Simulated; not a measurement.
# Se4HgIn2, a composed functional: a self-consistent calculation at fixed positions

Program: an electronic-structure code (development build), plane waves with its own PAW datasets. The cell is strained, with displaced atoms. It was generated, and needn't be a real material.

## Input

Lengths are in Å, energies in eV and positions fractional. Keys for the starting density, mixing and convergence are left out.

```yaml
crystal:
  lattice:
    - [0.009, 5.934439, -0.009473]
    - [5.923655, 0.009, -0.066167]
    - [3.034055, 2.981416, -5.930419]
  atoms:
    - { symbol: Se, position: [0.378048, 0.442978, 0.712555] }
    - { symbol: Se, position: [0.528467, 0.052607, 0.253838] }
    - { symbol: Se, position: [0.936833, 0.808253, 0.739142] }
    - { symbol: Se, position: [0.130887, 0.673801, 0.254022] }
    - { symbol: Hg, position: [0.993088, 0.990021, 0.983589] }
    - { symbol: In, position: [0.760752, 0.241933, 0.47844] }
    - { symbol: In, position: [0.490552, 0.468194, 0.051053] }
kpoints:
  mp_grid: { grid: [2, 2, 2], shift: [0, 0, 0] }
magnetization:
  spin_polarized: false
scf:
  occupations: { method: gaussian, width: 0.0288 }
hamiltonian:
  pseudopotentials: { kind: paw }
  xc:
    exchange: pbe
    correlation: pbe
    exx: { coeff: 0.221, omega: 0.101 }
basis:
  ecutwfc: 420
```

## Result

The hybrid ran on the mesh above. Its free energy and density were then corrected to a 4×4×3 mesh, by adding the change that a PBE run showed between the two meshes.

- Free energy: -46902.3272 eV per cell, -6700.3325 eV per atom (its zero depends on the PAW datasets)
- Valence electrons: 110
- k-points at the start of the run: 8
- Spin: not polarised

Electrons near each atom are the smooth valence density's integral over a sphere (radii in Å: Se 1.40, Hg 1.40, In 1.40). The spheres may overlap, only waves up to 11 Å⁻¹ are summed, and the values aren't ionic charges.

| Atom | Electrons |
|---|---|
| Se 1 | 14.86 |
| Se 2 | 15.03 |
| Se 3 | 14.93 |
| Se 4 | 15.02 |
| Hg 5 | 18.61 |
| In 6 | 11.17 |
| In 7 | 11.47 |

Long-wave Fourier components of the smooth valence density, as the integral over the cell of the density times exp(-iG·r), in electrons:

| h k l | d, Å | Re | Im |
|---|---|---|---|
| 0 0 1 | 5.891 | 11.9 | -3.37 |
| 0 1 1 | 5.340 | 6.53 | -0.16 |
| 1 0 1 | 5.307 | 5.15 | 4.14 |
| 1 0 0 | 5.293 | 5.64 | -1.48 |
| 0 1 0 | 5.244 | 5.76 | 4.50 |
| 1 1 1 | 4.198 | 8.36 | 9.45 |
| 1 -1 0 | 4.186 | 11.0 | -10.1 |
| 1 1 2 | 3.449 | 36.8 | -37.5 |
| 1 -1 -1 | 3.435 | 28.4 | -44.5 |
| 1 -1 1 | 3.390 | 25.8 | 38.7 |
| 1 1 0 | 3.390 | 28.2 | 42.6 |
| 0 1 2 | 3.308 | 7.44 | -9.48 |
| 1 0 2 | 3.280 | 2.30 | 26.8 |
| 1 0 -1 | 3.271 | 8.56 | -15.8 |

This state isn't known to be the ground state.
